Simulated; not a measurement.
# Pd6Sn2, r2SCAN with spin-orbit coupling: a self-consistent calculation at fixed positions

Program: an electronic-structure code (development build), plane waves with its own PAW datasets. The cell is strained, with displaced atoms. It was generated, and needn't be a real material.

## Input

Lengths are in Å, energies in eV and positions fractional. Keys for the starting density, mixing and convergence are left out.

```yaml
crystal:
  lattice:
    - [4.032017, -0.005287, 0.003076]
    - [-0.005287, 4.051563, 0.008938]
    - [0.005622, 0.016338, 7.383834]
  atoms:
    - { symbol: Pd, position: [0.988201, 0.527538, 0.246244] }
    - { symbol: Pd, position: [0.010148, 0.496858, 0.755761] }
    - { symbol: Pd, position: [0.49238, 0.005695, 0.248351] }
    - { symbol: Pd, position: [0.482059, 0.012306, 0.747057] }
    - { symbol: Sn, position: [0.007262, 0.018446, 0.99033] }
    - { symbol: Sn, position: [0.007348, 0.006433, 0.505495] }
    - { symbol: Pd, position: [0.525789, 0.532804, 0.994119] }
    - { symbol: Pd, position: [0.512952, 0.511625, 0.50199] }
kpoints:
  mp_grid: { grid: [5, 5, 3], shift: [0.0, 0.5, 0.0] }
magnetization:
  noncollinear: true
  spin_orbit: true
scf:
  occupations: { method: cold, width: 0.0475 }
hamiltonian:
  pseudopotentials: { kind: paw_fr }
  xc: r2scan
basis:
  ecutwfc: 500
```

## Result

- Free energy: -53930.9640 eV per cell, -6741.3705 eV per atom (its zero depends on the PAW datasets)
- Energy extrapolated to zero smearing: -53930.9645 eV per cell
- Valence electrons: 136
- k-points at the start of the run: 38
- Spin: spinor wavefunctions, with every site's spin moment under 0.01 μB

Electrons near each atom are the smooth valence density's integral over a sphere (radii in Å: Pd 1.40, Sn 1.40). The spheres may overlap, only waves up to 11 Å⁻¹ are summed, and the values aren't ionic charges.

| Atom | Electrons |
|---|---|
| Pd 1 | 17.51 |
| Pd 2 | 17.62 |
| Pd 3 | 17.51 |
| Pd 4 | 17.62 |
| Sn 5 | 12.49 |
| Sn 6 | 12.45 |
| Pd 7 | 17.54 |
| Pd 8 | 17.50 |

Long-wave Fourier components of the smooth valence density, as the integral over the cell of the density times exp(-iG·r), in electrons:

| h k l | d, Å | Re | Im |
|---|---|---|---|
| 0 0 1 | 7.384 | 0.83 | 2.00 |
| 0 1 0 | 4.051 | -7.66 | 2.90 |
| 1 0 0 | 4.032 | -7.85 | 0.37 |
| 0 0 2 | 3.692 | -7.92 | 0.72 |
| 0 1 1 | 3.559 | 2.34 | 1.11 |
| 0 1 -1 | 3.545 | -3.74 | 1.08 |
| 1 0 1 | 3.541 | 3.62 | 1.38 |
| 1 0 -1 | 3.537 | -1.58 | 0.76 |
| 1 -1 0 | 2.862 | -6.28 | -4.00 |
| 1 1 0 | 2.854 | -7.81 | -6.67 |
| 0 1 2 | 2.735 | -6.62 | 0.39 |
| 1 0 2 | 2.725 | -6.55 | 4.34 |
| 0 1 -2 | 2.723 | -6.61 | 2.44 |
| 1 0 -2 | 2.721 | -6.43 | 2.80 |

This state isn't known to be the ground state.
